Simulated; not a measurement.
# Bi8Se6, PBE: a self-consistent calculation at fixed positions

Program: an electronic-structure code (development build), plane waves with its own PAW datasets. The cell is a slab in vacuum. It was generated, and needn't be a real material.

## Input

Lengths are in Å, energies in eV and positions fractional. Keys for the starting density, mixing and convergence are left out.

```yaml
crystal:
  lattice:
    - [4.22067, 0.0, 0.0]
    - [-2.020471, -13.303879, 0.0]
    - [0.0, 0.0, 14.811744]
  atoms:
    - { symbol: Bi, position: [0.557207, 0.569676, 0.113768] }
    - { symbol: Bi, position: [0.128738, 0.610828, 0.371685] }
    - { symbol: Bi, position: [0.019556, 0.45464, 0.054588] }
    - { symbol: Bi, position: [0.541586, 0.47646, 0.299689] }
    - { symbol: Bi, position: [0.399376, 0.162239, 0.154543] }
    - { symbol: Bi, position: [0.846437, 0.169581, 0.402067] }
    - { symbol: Bi, position: [0.237067, 0.863099, 0.013649] }
    - { symbol: Bi, position: [0.752594, 0.885231, 0.263349] }
    - { symbol: Se, position: [0.187835, 0.759583, 0.177667] }
    - { symbol: Se, position: [0.685329, 0.795404, 0.428816] }
    - { symbol: Se, position: [0.949801, 0.277057, 0.240769] }
    - { symbol: Se, position: [0.438812, 0.309626, 0.48076] }
    - { symbol: Se, position: [0.805458, 0.007076, 0.091511] }
    - { symbol: Se, position: [0.301685, 0.027886, 0.328495] }
kpoints:
  mp_grid: { grid: [4, 2, 1], shift: [0.0, 0.5, 0.0] }
magnetization:
  spin_polarized: false
scf:
  occupations: { method: fermi_dirac }
  lower_state_search: "off"
hamiltonian:
  pseudopotentials: { kind: paw }
  xc: pbe
basis:
  ecutwfc: 420
```

## Result

- Free energy: -131985.5171 eV per cell, -9427.5369 eV per atom (its zero depends on the PAW datasets)
- Energy extrapolated to zero smearing: -131985.3352 eV per cell
- Valence electrons: 216
- k-points at the start of the run: 4
- Spin: not polarised

Electrons near each atom are the smooth valence density's integral over a sphere (radii in Å: Bi 1.40, Se 1.40). The spheres may overlap, only waves up to 11 Å⁻¹ are summed, and the values aren't ionic charges.

| Atom | Electrons |
|---|---|
| Bi 1 | 12.95 |
| Bi 2 | 12.73 |
| Bi 3 | 12.92 |
| Bi 4 | 12.80 |
| Bi 5 | 12.62 |
| Bi 6 | 12.63 |
| Bi 7 | 12.64 |
| Bi 8 | 12.66 |
| Se 9 | 14.89 |
| Se 10 | 14.79 |
| Se 11 | 14.89 |
| Se 12 | 14.74 |
| Se 13 | 14.87 |
| Se 14 | 14.90 |

Long-wave Fourier components of the smooth valence density, as its integral over the cell times exp(-iG·r), in electrons:

| h k l | d, Å | Re | Im |
|---|---|---|---|
| 0 0 1 | 14.812 | 3.37 | -136 |
| 0 1 0 | 13.304 | 10.4 | 1.97 |
| 0 1 1 | 9.898 | 4.89 | 7.07 |
| 0 1 -1 | 9.898 | 2.93 | 24.2 |
| 0 0 2 | 7.406 | -1.78 | -0.04 |
| 0 2 0 | 6.652 | -2.24 | 9.63 |
| 0 1 2 | 6.471 | -4.33 | 4.69 |
| 0 1 -2 | 6.471 | -5.05 | 0.65 |
| 0 2 1 | 6.068 | 25.7 | 3.76 |
| 0 2 -1 | 6.068 | 36.6 | 7.04 |
| 0 2 2 | 4.949 | -0.27 | 5.82 |
| 0 2 -2 | 4.949 | -1.96 | 18.5 |
| 0 0 3 | 4.937 | 3.29 | -39.9 |
| 0 1 3 | 4.629 | 12.7 | 12.3 |

This state isn't known to be the ground state.
